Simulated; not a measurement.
# C4O4, r2SCAN: a self-consistent calculation at fixed positions

Program: an electronic-structure code (development build), plane waves with its own PAW datasets. The cell is strained, with displaced atoms. It was generated, and needn't be a real material.

## Input

Lengths are in Å, energies in eV and positions fractional. Keys for the starting density, mixing and convergence are left out.

```yaml
crystal:
  lattice:
    - [5.65804915, 0.08023023, 0.13174454]
    - [0.08023023, 5.71891193, -0.01485772]
    - [0.13174454, -0.01485772, 5.61594899]
  atoms:
    - { symbol: C, position: [0.94720184, 0.97465036, 0.94181509] }
    - { symbol: C, position: [0.54641394, 0.03416417, 0.45678774] }
    - { symbol: C, position: [0.45081264, 0.53106649, 0.03385044] }
    - { symbol: C, position: [0.04901948, 0.44909561, 0.55130998] }
    - { symbol: O, position: [0.06214758, 0.06659399, 0.06414551] }
    - { symbol: O, position: [0.44592905, 0.9292696, 0.55875425] }
    - { symbol: O, position: [0.57489859, 0.43093512, 0.93481483] }
    - { symbol: O, position: [0.93718433, 0.58012409, 0.41540315] }
kpoints:
  mp_grid: { grid: [3, 3, 3], shift: [0.5, 0.5, 0.5] }
magnetization:
  spin_polarized: false
scf:
  occupations: { method: fermi_dirac }
  lower_state_search: "off"
hamiltonian:
  pseudopotentials: { kind: paw }
  xc: r2scan
basis:
  ecutwfc: 500
```

## Result

- Free energy: -3270.7996 eV per cell, -408.8500 eV per atom (its zero depends on the PAW datasets)
- Energy extrapolated to zero smearing: -3270.7996 eV per cell
- Valence electrons: 40
- k-points at the start of the run: 14
- Spin: not polarised

Electrons near each atom are the smooth valence density's integral over a sphere (radii in Å: C 1.06, O 0.95). The spheres may overlap, only waves up to 11 Å⁻¹ are summed, and the values aren't ionic charges.

| Atom | Electrons |
|---|---|
| C 1 | 4.86 |
| C 2 | 5.53 |
| C 3 | 5.32 |
| C 4 | 4.08 |
| O 5 | 6.06 |
| O 6 | 6.29 |
| O 7 | 6.22 |
| O 8 | 5.78 |

Long-wave Fourier components of the smooth valence density, as its integral over the cell times exp(-iG·r), in electrons:

| h k l | d, Å | Re | Im |
|---|---|---|---|
| 0 1 0 | 5.717 | 0.34 | -0.09 |
| 1 0 0 | 5.652 | 0.00 | 0.73 |
| 0 0 1 | 5.611 | 0.25 | -0.20 |
| 1 0 1 | 4.079 | 0.42 | -4.27 |
| 1 1 0 | 4.078 | 0.02 | -3.64 |
| 0 1 -1 | 4.017 | -1.28 | -5.69 |
| 0 1 1 | 3.992 | -0.19 | -5.11 |
| 1 -1 0 | 3.963 | 0.12 | -3.36 |
| 1 0 -1 | 3.892 | 0.68 | 4.58 |
| 1 1 1 | 3.346 | 22.9 | 1.25 |
| 1 -1 1 | 3.296 | 20.9 | -0.67 |
| 1 1 -1 | 3.253 | 22.1 | -2.05 |
| 1 -1 -1 | 3.182 | 22.0 | -0.19 |
| 0 2 0 | 2.859 | 17.6 | -0.03 |

This state isn't known to be the ground state.
